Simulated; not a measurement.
# Sr2Cu3O4Ge2, PBE with spin-orbit coupling: a self-consistent calculation at fixed positions

Program: an electronic-structure code (development build), plane waves with its own PAW datasets. The cell is a known structure type with other elements put in, at an estimated volume. It was generated, and needn't be a real material.

## Input

Lengths are in Å, energies in eV and positions fractional. Keys for the starting density, mixing and convergence are left out.

```yaml
crystal:
  lattice:
    - [0.0, 5.200303, 0.0]
    - [5.200303, 0.0, 0.0]
    - [2.600152, 2.600152, -6.303082]
  atoms:
    - { symbol: Sr, position: [0.369, 0.369, 0.262] }
    - { symbol: Sr, position: [0.631, 0.631, 0.738] }
    - { symbol: Cu, position: [0.5, 0.0, 0.0] }
    - { symbol: Cu, position: [0.0, 0.5, 0.0] }
    - { symbol: Cu, position: [0.0, 0.0, 0.0] }
    - { symbol: O, position: [0.25, 0.25, 0.0] }
    - { symbol: O, position: [0.25, 0.75, 0.0] }
    - { symbol: O, position: [0.75, 0.75, 0.0] }
    - { symbol: O, position: [0.75, 0.25, 0.0] }
    - { symbol: Ge, position: [0.75, 0.25, 0.5] }
    - { symbol: Ge, position: [0.25, 0.75, 0.5] }
kpoints:
  mp_grid: { grid: [4, 4, 3], shift: [0.5, 0.5, 0.5] }
magnetization:
  noncollinear: true
  spin_orbit: true
scf:
  occupations: { method: fermi_dirac }
hamiltonian:
  pseudopotentials: { kind: paw_fr }
  xc: pbe
basis:
  ecutwfc: 420
```

## Result

- Free energy: -37821.4069 eV per cell, -3438.3097 eV per atom (its zero depends on the PAW datasets)
- Energy extrapolated to zero smearing: -37821.2825 eV per cell
- Valence electrons: 129
- k-points at the start of the run: 16
- Spin: spinor wavefunctions, with every site's spin moment under 0.01 μB

Electrons near each atom are the smooth valence density's integral over a sphere (radii in Å: Sr 1.40, Cu 1.40, O 0.95, Ge 1.40). The spheres may overlap, only waves up to 11 Å⁻¹ are summed, and the values aren't ionic charges.

| Atom | Electrons |
|---|---|
| Sr 1 | 8.26 |
| Sr 2 | 8.26 |
| Cu 3 | 20.03 |
| Cu 4 | 20.03 |
| Cu 5 | 19.96 |
| O 6 | 5.79 |
| O 7 | 5.79 |
| O 8 | 5.79 |
| O 9 | 5.79 |
| Ge 10 | 12.70 |
| Ge 11 | 12.70 |

Long-wave Fourier components of the smooth valence density, as its integral over the cell times exp(-iG·r), in electrons:

| h k l | d, Å | Re | Im |
|---|---|---|---|
| 0 0 1 | 6.303 | 49.0 | 0.00 |
| 0 1 1 | 4.807 | 7.22 | 0.00 |
| 1 0 1 | 4.807 | 7.22 | 0.00 |
| 0 1 0 | 4.807 | 7.22 | 0.00 |
| 1 0 0 | 4.807 | 7.22 | 0.00 |
| 1 1 1 | 3.677 | -25.4 | 0.00 |
| 1 -1 0 | 3.677 | -25.4 | 0.00 |
| 0 1 2 | 3.268 | 22.9 | 0.00 |
| 1 0 2 | 3.268 | 22.9 | 0.00 |
| 0 1 -1 | 3.268 | 22.9 | 0.00 |
| 1 0 -1 | 3.268 | 22.9 | 0.00 |
| 1 1 2 | 3.176 | 4.29 | 0.00 |
| 1 1 0 | 3.176 | 4.30 | 0.00 |
| 1 -1 1 | 3.176 | 4.30 | 0.00 |

This state isn't known to be the ground state.
